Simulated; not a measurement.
# Ni15Sn5, PBE: a self-consistent calculation at fixed positions

Program: an electronic-structure code (development build), plane waves with its own PAW datasets. The cell is a slab in vacuum. It was generated, and needn't be a real material.

## Input

Lengths are in Å, energies in eV and positions fractional. Keys for the starting density, mixing and convergence are left out.

```yaml
crystal:
  lattice:
    - [3.829361, 0.0, 0.0]
    - [0.191094, 3.696575, 0.0]
    - [0.0, 0.0, 29.101496]
  atoms:
    - { symbol: Ni, position: [0.536477, 0.038158, 0.034682] }
    - { symbol: Ni, position: [0.50631, 0.00543, 0.163606] }
    - { symbol: Ni, position: [0.522656, 0.994396, 0.305291] }
    - { symbol: Ni, position: [0.566509, 0.00167, 0.441958] }
    - { symbol: Ni, position: [0.629699, 0.92664, 0.57043] }
    - { symbol: Ni, position: [0.499405, 0.438134, 0.106212] }
    - { symbol: Ni, position: [0.572123, 0.479283, 0.244058] }
    - { symbol: Ni, position: [0.533569, 0.44062, 0.374944] }
    - { symbol: Ni, position: [0.609042, 0.454805, 0.49512] }
    - { symbol: Ni, position: [0.610907, 0.426726, 0.641584] }
    - { symbol: Ni, position: [0.053483, 0.430806, 0.038821] }
    - { symbol: Ni, position: [0.063993, 0.474011, 0.163849] }
    - { symbol: Ni, position: [0.120095, 0.431286, 0.300453] }
    - { symbol: Ni, position: [0.098356, 0.426042, 0.439295] }
    - { symbol: Ni, position: [0.076857, 0.43237, 0.574416] }
    - { symbol: Sn, position: [0.997039, 0.983072, 0.098838] }
    - { symbol: Sn, position: [0.996749, 0.968444, 0.233636] }
    - { symbol: Sn, position: [0.081615, 0.924044, 0.368013] }
    - { symbol: Sn, position: [0.103391, 0.897381, 0.502499] }
    - { symbol: Sn, position: [0.086637, 0.899157, 0.646024] }
kpoints:
  mp_grid: { grid: [5, 5, 1], shift: [0.5, 0.5, 0.0] }
magnetization:
  spin_polarized: false
scf:
  occupations: { method: fermi_dirac }
  lower_state_search: "off"
hamiltonian:
  pseudopotentials: { kind: paw }
  xc: pbe
basis:
  ecutwfc: 420
```

## Result

- Free energy: -117714.0452 eV per cell, -5885.7023 eV per atom (its zero depends on the PAW datasets)
- Energy extrapolated to zero smearing: -117713.7209 eV per cell
- Valence electrons: 340
- k-points at the start of the run: 13
- Spin: not polarised

Electrons near each atom are the smooth valence density's integral over a sphere (radii in Å: Ni 1.38, Sn 1.40). The spheres may overlap, only waves up to 11 Å⁻¹ are summed, and the values aren't ionic charges.

| Atom | Electrons |
|---|---|
| Ni 1 | 17.44 |
| Ni 2 | 17.68 |
| Ni 3 | 17.83 |
| Ni 4 | 17.82 |
| Ni 5 | 17.49 |
| Ni 6 | 17.87 |
| Ni 7 | 17.75 |
| Ni 8 | 17.71 |
| Ni 9 | 17.84 |
| Ni 10 | 17.48 |
| Ni 11 | 17.55 |
| Ni 12 | 17.69 |
| Ni 13 | 17.84 |
| Ni 14 | 17.82 |
| Ni 15 | 17.51 |
| Sn 16 | 12.60 |
| Sn 17 | 12.40 |
| Sn 18 | 12.44 |
| Sn 19 | 12.54 |
| Sn 20 | 12.27 |

Long-wave Fourier components of the smooth valence density, as its integral over the cell times exp(-iG·r), in electrons:

| h k l | d, Å | Re | Im |
|---|---|---|---|
| 0 0 1 | 29.102 | -70.0 | -119 |
| 0 0 2 | 14.551 | 35.5 | -62.0 |
| 0 0 3 | 9.700 | 1.83 | -9.45 |
| 0 0 4 | 7.275 | -19.4 | -26.6 |
| 0 0 5 | 5.820 | 1.82 | -35.0 |
| 0 0 6 | 4.850 | 4.22 | 18.0 |
| 0 0 7 | 4.157 | 11.1 | -31.7 |
| 1 0 0 | 3.824 | -26.5 | -0.10 |
| 1 0 1 | 3.792 | -6.12 | 7.78 |
| 1 0 -1 | 3.792 | 19.7 | -24.3 |
| 1 0 2 | 3.699 | 11.6 | 0.24 |
| 1 0 -2 | 3.699 | -8.42 | 10.8 |
| 0 1 0 | 3.697 | -23.6 | -29.9 |
| 0 1 1 | 3.667 | -5.39 | -0.47 |

This state isn't known to be the ground state.
